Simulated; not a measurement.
# H2, r2SCAN: a self-consistent calculation at fixed positions

Program: an electronic-structure code (development build), plane waves with its own PAW datasets. The system is an isolated atom, molecule or cluster in a periodic box.

## Input

Lengths are in Å, energies in eV and positions fractional. Keys for the starting density, mixing and convergence are left out.

```yaml
crystal:
  lattice:
    - [12.122312, 0.0, 0.0]
    - [0.0, 10.203629, 0.0]
    - [0.0, 0.0, 10.281922]
  atoms:
    - { symbol: H, position: [0.481245, 0.419086, 0.522465] }
    - { symbol: H, position: [0.436754, 0.396759, 0.477261] }
kpoints:
  mp_grid: { grid: [1, 1, 1], shift: [0.0, 0.0, 0.0] }
magnetization:
  spin_polarized: false
scf:
  occupations: { method: fermi_dirac }
  lower_state_search: "off"
hamiltonian:
  pseudopotentials: { kind: paw }
  xc: r2scan
basis:
  ecutwfc: 500
```

## Result

- Free energy: -31.8906 eV per cell, -15.9453 eV per atom (its zero depends on the PAW datasets)
- Energy extrapolated to zero smearing: -31.8906 eV per cell
- Valence electrons: 2
- k-points at the start of the run: 1
- Spin: not polarised

Electrons near each atom are the smooth valence density's integral over a sphere (radii in Å: H 0.66). The spheres may overlap, only waves up to 11 Å⁻¹ are summed, and the values aren't ionic charges.

| Atom | Electrons |
|---|---|
| H 1 | 0.79 |
| H 2 | 0.79 |

Long-wave Fourier components of the smooth valence density, as its integral over the cell times exp(-iG·r), in electrons:

| h k l | d, Å | Re | Im |
|---|---|---|---|
| 1 0 0 | 12.122 | -1.87 | -0.49 |
| 0 0 1 | 10.282 | -1.91 | 0.00 |
| 0 1 0 | 10.204 | -1.61 | -1.05 |
| 1 0 1 | 7.841 | 1.77 | 0.47 |
| 1 0 -1 | 7.841 | 1.81 | 0.47 |
| 1 1 0 | 7.806 | 1.24 | 1.37 |
| 1 -1 0 | 7.806 | 1.77 | -0.59 |
| 0 1 1 | 7.243 | 1.53 | 1.00 |
| 0 1 -1 | 7.243 | 1.54 | 1.01 |
| 1 1 1 | 6.217 | -1.16 | -1.29 |
| 1 1 -1 | 6.217 | -1.20 | -1.33 |
| 1 -1 1 | 6.217 | -1.68 | 0.56 |
| 1 -1 -1 | 6.217 | -1.70 | 0.57 |
| 2 0 0 | 6.061 | 1.52 | 0.86 |

This state isn't known to be the ground state.
